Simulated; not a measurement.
# Tl2K2I2, r2SCAN: a self-consistent calculation at fixed positions

Program: an electronic-structure code (development build), plane waves with its own PAW datasets. The cell is a known structure type with other elements put in, at an estimated volume. It was generated, and needn't be a real material.

## Input

Lengths are in Å, energies in eV and positions fractional. Keys for the starting density, mixing and convergence are left out.

```yaml
crystal:
  lattice:
    - [0.0, 4.091895, 0.0]
    - [7.271843, -2.045947, 0.0]
    - [2.017493, 0.0, -6.810942]
  atoms:
    - { symbol: Tl, position: [0.362, 0.724, 0.851] }
    - { symbol: Tl, position: [0.638, 0.276, 0.149] }
    - { symbol: K, position: [0.128, 0.256, 0.654] }
    - { symbol: K, position: [0.872, 0.744, 0.346] }
    - { symbol: I, position: [0.748, 0.496, 0.76] }
    - { symbol: I, position: [0.252, 0.504, 0.24] }
kpoints:
  mp_grid: { grid: [5, 3, 3], shift: [0.0, 0.0, 0.5] }
magnetization:
  spin_polarized: false
scf:
  occupations: { method: cold, width: 0.0248 }
  lower_state_search: "off"
hamiltonian:
  pseudopotentials: { kind: paw }
  xc: r2scan
basis:
  ecutwfc: 500
```

## Result

- Free energy: -41056.5472 eV per cell, -6842.7579 eV per atom (its zero depends on the PAW datasets)
- Energy extrapolated to zero smearing: -41056.5471 eV per cell
- Valence electrons: 78
- k-points at the start of the run: 23
- Spin: not polarised

Electrons near each atom are the smooth valence density's integral over a sphere (radii in Å: Tl 1.40, K 1.40, I 1.40). The spheres may overlap, only waves up to 11 Å⁻¹ are summed, and the values aren't ionic charges.

| Atom | Electrons |
|---|---|
| Tl 1 | 11.44 |
| Tl 2 | 11.44 |
| K 3 | 7.97 |
| K 4 | 7.97 |
| I 5 | 15.37 |
| I 6 | 15.37 |

Long-wave Fourier components of the smooth valence density, as its integral over the cell times exp(-iG·r), in electrons:

| h k l | d, Å | Re | Im |
|---|---|---|---|
| 0 1 0 | 6.972 | -34.5 | 0.00 |
| 0 0 1 | 6.811 | 6.49 | 0.00 |
| 0 1 1 | 5.758 | -7.77 | 0.00 |
| 0 1 -1 | 4.300 | 0.55 | 0.00 |
| 1 -1 0 | 3.926 | -3.24 | 0.00 |
| 1 0 0 | 3.926 | -3.23 | 0.00 |
| 0 2 1 | 3.537 | 0.83 | 0.00 |
| 1 0 1 | 3.526 | -16.9 | 0.00 |
| 1 -1 -1 | 3.526 | -16.9 | 0.00 |
| 0 2 0 | 3.486 | -3.73 | 0.00 |
| 0 1 2 | 3.474 | -1.98 | 0.00 |
| 0 0 2 | 3.405 | -30.9 | 0.00 |
| 1 -1 1 | 3.290 | -4.10 | 0.00 |
| 1 0 -1 | 3.290 | -4.10 | 0.00 |

This state isn't known to be the ground state.
